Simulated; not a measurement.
# Mg2Cu4Sn2S8, PBE: a self-consistent calculation at fixed positions

Program: an electronic-structure code (development build), plane waves with its own PAW datasets. The cell is a known structure type with other elements put in, then strained and with its atoms displaced. It was generated, and needn't be a real material.

## Input

Lengths are in Å, energies in eV and positions fractional. Keys for the starting density, mixing and convergence are left out.

```yaml
crystal:
  lattice:
    - [7.428737, -0.191389, -0.000495]
    - [-0.16325, 6.574609, -0.041889]
    - [-0.000403, -0.040024, 6.201822]
  atoms:
    - { symbol: Mg, position: [0.980968, 0.657075, 0.488707] }
    - { symbol: Mg, position: [0.496108, 0.321583, 0.985515] }
    - { symbol: Cu, position: [0.252774, 0.170582, 0.500506] }
    - { symbol: Cu, position: [0.269098, 0.780096, 0.00441] }
    - { symbol: Cu, position: [0.739685, 0.190301, 0.474209] }
    - { symbol: Cu, position: [0.752043, 0.820078, 0.019158] }
    - { symbol: Sn, position: [0.989505, 0.342119, 0.003974] }
    - { symbol: Sn, position: [0.522831, 0.652211, 0.527056] }
    - { symbol: S, position: [0.200548, 0.17676, 0.147531] }
    - { symbol: S, position: [0.263077, 0.85619, 0.664963] }
    - { symbol: S, position: [0.753893, 0.171581, 0.110905] }
    - { symbol: S, position: [0.722905, 0.809055, 0.63259] }
    - { symbol: S, position: [0.973398, 0.295756, 0.616883] }
    - { symbol: S, position: [0.505194, 0.688075, 0.135969] }
    - { symbol: S, position: [0.993952, 0.635924, 0.100403] }
    - { symbol: S, position: [0.504662, 0.343947, 0.625696] }
kpoints:
  mp_grid: { grid: [3, 3, 3], shift: [0.0, 0.0, 0.5] }
magnetization:
  spin_polarized: false
scf:
  occupations: { method: fermi_dirac }
  lower_state_search: "off"
hamiltonian:
  pseudopotentials: { kind: paw }
  xc: pbe
basis:
  ecutwfc: 420
```

## Result

- Free energy: -49613.6510 eV per cell, -3100.8532 eV per atom (its zero depends on the PAW datasets)
- Energy extrapolated to zero smearing: -49613.6509 eV per cell
- Valence electrons: 172
- k-points at the start of the run: 14
- Spin: not polarised

Electrons near each atom are the smooth valence density's integral over a sphere (radii in Å: Mg 1.40, Cu 1.40, Sn 1.40, S 1.32). The spheres may overlap, only waves up to 11 Å⁻¹ are summed, and the values aren't ionic charges.

| Atom | Electrons |
|---|---|
| Mg 1 | 9.06 |
| Mg 2 | 9.25 |
| Cu 3 | 18.78 |
| Cu 4 | 18.97 |
| Cu 5 | 18.97 |
| Cu 6 | 18.85 |
| Sn 7 | 13.27 |
| Sn 8 | 13.26 |
| S 9 | 5.64 |
| S 10 | 5.47 |
| S 11 | 5.75 |
| S 12 | 6.11 |
| S 13 | 5.67 |
| S 14 | 5.74 |
| S 15 | 5.91 |
| S 16 | 5.82 |

Long-wave Fourier components of the smooth valence density, as its integral over the cell times exp(-iG·r), in electrons:

| h k l | d, Å | Re | Im |
|---|---|---|---|
| 1 0 0 | 7.422 | -3.03 | 5.08 |
| 0 1 0 | 6.568 | 3.66 | -0.33 |
| 0 0 1 | 6.201 | 1.27 | -2.53 |
| 1 -1 0 | 5.047 | -1.77 | 6.77 |
| 1 1 0 | 4.800 | -0.91 | -8.54 |
| 1 0 -1 | 4.760 | 2.59 | 2.72 |
| 1 0 1 | 4.757 | 10.2 | -6.63 |
| 0 1 -1 | 4.538 | -1.21 | 32.8 |
| 0 1 1 | 4.480 | -4.96 | 29.1 |
| 1 -1 1 | 3.933 | -4.99 | 12.3 |
| 1 -1 -1 | 3.896 | -10.4 | 7.51 |
| 1 1 -1 | 3.814 | -3.06 | 3.16 |
| 1 1 1 | 3.778 | 2.52 | 6.83 |
| 2 0 0 | 3.711 | -28.5 | 1.90 |

This state isn't known to be the ground state.
